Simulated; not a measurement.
# Cl6Cr2Cu, r2SCAN: a self-consistent calculation at fixed positions

Program: an electronic-structure code (development build), plane waves with its own PAW datasets. The cell is a known structure type with other elements put in, at an estimated volume. It was generated, and needn't be a real material.

## Input

Lengths are in Å, energies in eV and positions fractional. Keys for the starting density, mixing and convergence are left out.

```yaml
crystal:
  lattice:
    - [-3.24505, 3.24505, 4.586072]
    - [3.24505, -3.24505, 4.586072]
    - [3.24505, 3.24505, -4.586072]
  atoms:
    - { symbol: Cl, position: [0.199, 0.199, 0.0] }
    - { symbol: Cl, position: [0.801, 0.801, 0.0] }
    - { symbol: Cl, position: [0.197, 0.197, 0.394] }
    - { symbol: Cl, position: [0.197, 0.803, 0.0] }
    - { symbol: Cl, position: [0.803, 0.803, 0.606] }
    - { symbol: Cl, position: [0.803, 0.197, 0.0] }
    - { symbol: Cr, position: [0.75, 0.25, 0.5] }
    - { symbol: Cr, position: [0.25, 0.75, 0.5] }
    - { symbol: Cu, position: [0.0, 0.0, 0.0] }
kpoints:
  mp_grid: { grid: [4, 4, 4], shift: [0.0, 0.0, 0.0] }
magnetization:
  spin_polarized: false
scf:
  occupations: { method: fermi_dirac }
  lower_state_search: "off"
hamiltonian:
  pseudopotentials: { kind: paw }
  xc: r2scan
basis:
  ecutwfc: 500
```

## Result

- Free energy: -19875.4745 eV per cell, -2208.3861 eV per atom (its zero depends on the PAW datasets)
- Energy extrapolated to zero smearing: -19875.2707 eV per cell
- Valence electrons: 89
- k-points at the start of the run: 13
- Spin: not polarised

Electrons near each atom are the smooth valence density's integral over a sphere (radii in Å: Cl 1.28, Cr 1.40, Cu 1.40). The spheres may overlap, only waves up to 11 Å⁻¹ are summed, and the values aren't ionic charges.

| Atom | Electrons |
|---|---|
| Cl 1 | 6.80 |
| Cl 2 | 6.80 |
| Cl 3 | 6.84 |
| Cl 4 | 6.84 |
| Cl 5 | 6.84 |
| Cl 6 | 6.84 |
| Cr 7 | 12.44 |
| Cr 8 | 12.44 |
| Cu 9 | 23.68 |

Long-wave Fourier components of the smooth valence density, as its integral over the cell times exp(-iG·r), in electrons:

| h k l | d, Å | Re | Im |
|---|---|---|---|
| 0 1 0 | 5.298 | 27.9 | 0.00 |
| 0 1 -1 | 5.298 | 27.9 | 0.00 |
| 1 0 0 | 5.298 | 27.9 | 0.00 |
| 1 0 -1 | 5.298 | 27.9 | 0.00 |
| 0 0 1 | 4.589 | 6.61 | 0.00 |
| 1 -1 0 | 4.589 | 6.61 | 0.00 |
| 1 1 -1 | 4.586 | 6.42 | 0.00 |
| 1 -1 1 | 3.245 | 29.8 | 0.00 |
| 1 -1 -1 | 3.245 | 29.8 | 0.00 |
| 0 2 -1 | 3.244 | 29.7 | 0.00 |
| 1 1 0 | 3.244 | 29.7 | 0.00 |
| 1 1 -2 | 3.244 | 29.7 | 0.00 |
| 2 0 -1 | 3.244 | 29.7 | 0.00 |
| 0 1 1 | 2.767 | 12.6 | 0.00 |

This state isn't known to be the ground state.
